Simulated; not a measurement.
# HgAs2K4Tl, PBE: a self-consistent calculation at fixed positions

Program: an electronic-structure code (development build), plane waves with its own PAW datasets. The cell is a crystal's, with a point defect. It was generated, and needn't be a real material.

## Input

Lengths are in Å, energies in eV and positions fractional. Keys for the starting density, mixing and convergence are left out.

```yaml
crystal:
  lattice:
    - [3.001568, 5.082126, 0.106061]
    - [-3.008681, 5.086233, -0.074119]
    - [-2.717671, 1.726319, 9.625019]
  atoms:
    - { symbol: Hg, position: [0.987467, 0.022305, 0.991958] }
    - { symbol: As, position: [0.096995, 0.814445, 0.282464] }
    - { symbol: As, position: [0.898932, 0.171446, 0.719924] }
    - { symbol: K, position: [0.407206, 0.238923, 0.154382] }
    - { symbol: K, position: [0.656112, 0.716901, 0.845535] }
    - { symbol: K, position: [0.216007, 0.574328, 0.618766] }
    - { symbol: K, position: [0.790784, 0.407873, 0.367653] }
    - { symbol: Tl, position: [0.540437, 0.225738, 0.896372] }
kpoints:
  mp_grid: { grid: [4, 4, 2], shift: [0.0, 0.5, 0.0] }
magnetization:
  spin_polarized: false
scf:
  occupations: { method: fermi_dirac }
  lower_state_search: "off"
hamiltonian:
  pseudopotentials: { kind: paw }
  xc: pbe
basis:
  ecutwfc: 420
```

## Result

- Free energy: -41120.4080 eV per cell, -5140.0510 eV per atom (its zero depends on the PAW datasets)
- Energy extrapolated to zero smearing: -41120.3485 eV per cell
- Valence electrons: 99
- k-points at the start of the run: 16
- Spin: not polarised

Electrons near each atom are the smooth valence density's integral over a sphere (radii in Å: Hg 1.40, As 1.40, K 1.40, Tl 1.40). The spheres may overlap, only waves up to 11 Å⁻¹ are summed, and the values aren't ionic charges.

| Atom | Electrons |
|---|---|
| Hg 1 | 18.74 |
| As 2 | 13.83 |
| As 3 | 13.99 |
| K 4 | 7.90 |
| K 5 | 7.88 |
| K 6 | 7.86 |
| K 7 | 7.82 |
| Tl 8 | 11.62 |

Long-wave Fourier components of the smooth valence density, as its integral over the cell times exp(-iG·r), in electrons:

| h k l | d, Å | Re | Im |
|---|---|---|---|
| 0 0 1 | 9.697 | 20.7 | 7.78 |
| 1 0 0 | 5.134 | 21.5 | 5.92 |
| 0 1 1 | 5.051 | 36.4 | -9.21 |
| 1 1 0 | 5.003 | 35.2 | 11.1 |
| 0 1 0 | 4.950 | 16.2 | -12.6 |
| 0 0 2 | 4.848 | -9.89 | 11.7 |
| 1 1 1 | 4.809 | 10.3 | 7.55 |
| 1 0 -1 | 4.786 | 11.4 | 8.64 |
| 1 0 1 | 4.324 | -16.7 | 0.86 |
| 1 1 -1 | 4.155 | -0.44 | 4.72 |
| 0 1 2 | 4.122 | 1.42 | -2.96 |
| 0 1 -1 | 3.962 | 9.13 | -10.3 |
| 1 1 2 | 3.840 | 6.48 | 3.40 |
| 1 0 -2 | 3.762 | 14.2 | 4.17 |

This state isn't known to be the ground state.
